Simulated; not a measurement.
# O2HgN2S2, a composed functional: a self-consistent calculation at fixed positions

Program: an electronic-structure code (development build), plane waves with its own PAW datasets. The cell is a known structure type with other elements put in, at an estimated volume. It was generated, and needn't be a real material.

## Input

Lengths are in Å, energies in eV and positions fractional. Keys for the starting density, mixing and convergence are left out.

```yaml
crystal:
  lattice:
    - [0.0, 4.112172, 0.0]
    - [5.533425, -2.056086, 0.0]
    - [0.60245, 0.0, -6.518942]
  atoms:
    - { symbol: O, position: [0.2597, 0.5194, 0.7739] }
    - { symbol: O, position: [0.7403, 0.4806, 0.2261] }
    - { symbol: Hg, position: [0.0, 0.0, 0.0] }
    - { symbol: "N", position: [0.358, 0.716, 0.8362] }
    - { symbol: "N", position: [0.642, 0.284, 0.1638] }
    - { symbol: S, position: [0.1269, 0.2538, 0.6778] }
    - { symbol: S, position: [0.8731, 0.7462, 0.3222] }
kpoints:
  mp_grid: { grid: [5, 3, 3], shift: [0.5, 0.5, 0.0] }
magnetization:
  spin_polarized: false
scf:
  occupations: { method: fermi_dirac }
  lower_state_search: "off"
hamiltonian:
  pseudopotentials: { kind: paw }
  xc:
    exchange: { pbe: { weight: 1.0, kappa: 0.547, mu: 0.1082 } }
    correlation: pbesol
basis:
  ecutwfc: 420
```

## Result

- Free energy: -17257.9682 eV per cell, -2465.4240 eV per atom (its zero depends on the PAW datasets)
- Energy extrapolated to zero smearing: -17257.8773 eV per cell
- Valence electrons: 54
- k-points at the start of the run: 23
- Spin: not polarised

Electrons near each atom are the smooth valence density's integral over a sphere (radii in Å: O 0.95, Hg 1.40, N 1.02, S 1.32). The spheres may overlap, only waves up to 11 Å⁻¹ are summed, and the values aren't ionic charges.

| Atom | Electrons |
|---|---|
| O 1 | 6.16 |
| O 2 | 6.16 |
| Hg 3 | 18.59 |
| N 4 | 5.34 |
| N 5 | 5.34 |
| S 6 | 5.60 |
| S 7 | 5.60 |

Long-wave Fourier components of the smooth valence density, as its integral over the cell times exp(-iG·r), in electrons:

| h k l | d, Å | Re | Im |
|---|---|---|---|
| 0 0 1 | 6.519 | 19.8 | 0.00 |
| 0 1 0 | 5.510 | 4.57 | 0.00 |
| 0 1 1 | 4.413 | 12.7 | 0.00 |
| 0 1 -1 | 4.029 | 14.1 | 0.00 |
| 1 0 0 | 3.853 | 14.1 | 0.00 |
| 1 -1 0 | 3.853 | 14.1 | 0.00 |
| 1 0 1 | 3.365 | 26.8 | 0.00 |
| 1 -1 -1 | 3.365 | 26.8 | 0.00 |
| 1 0 -1 | 3.271 | -7.52 | 0.00 |
| 1 -1 1 | 3.271 | -7.53 | 0.00 |
| 0 0 2 | 3.260 | -1.86 | 0.00 |
| 0 1 2 | 2.926 | 11.0 | 0.00 |
| 0 2 0 | 2.755 | 9.13 | 0.00 |
| 1 1 0 | 2.740 | 15.1 | 0.00 |

This state isn't known to be the ground state.
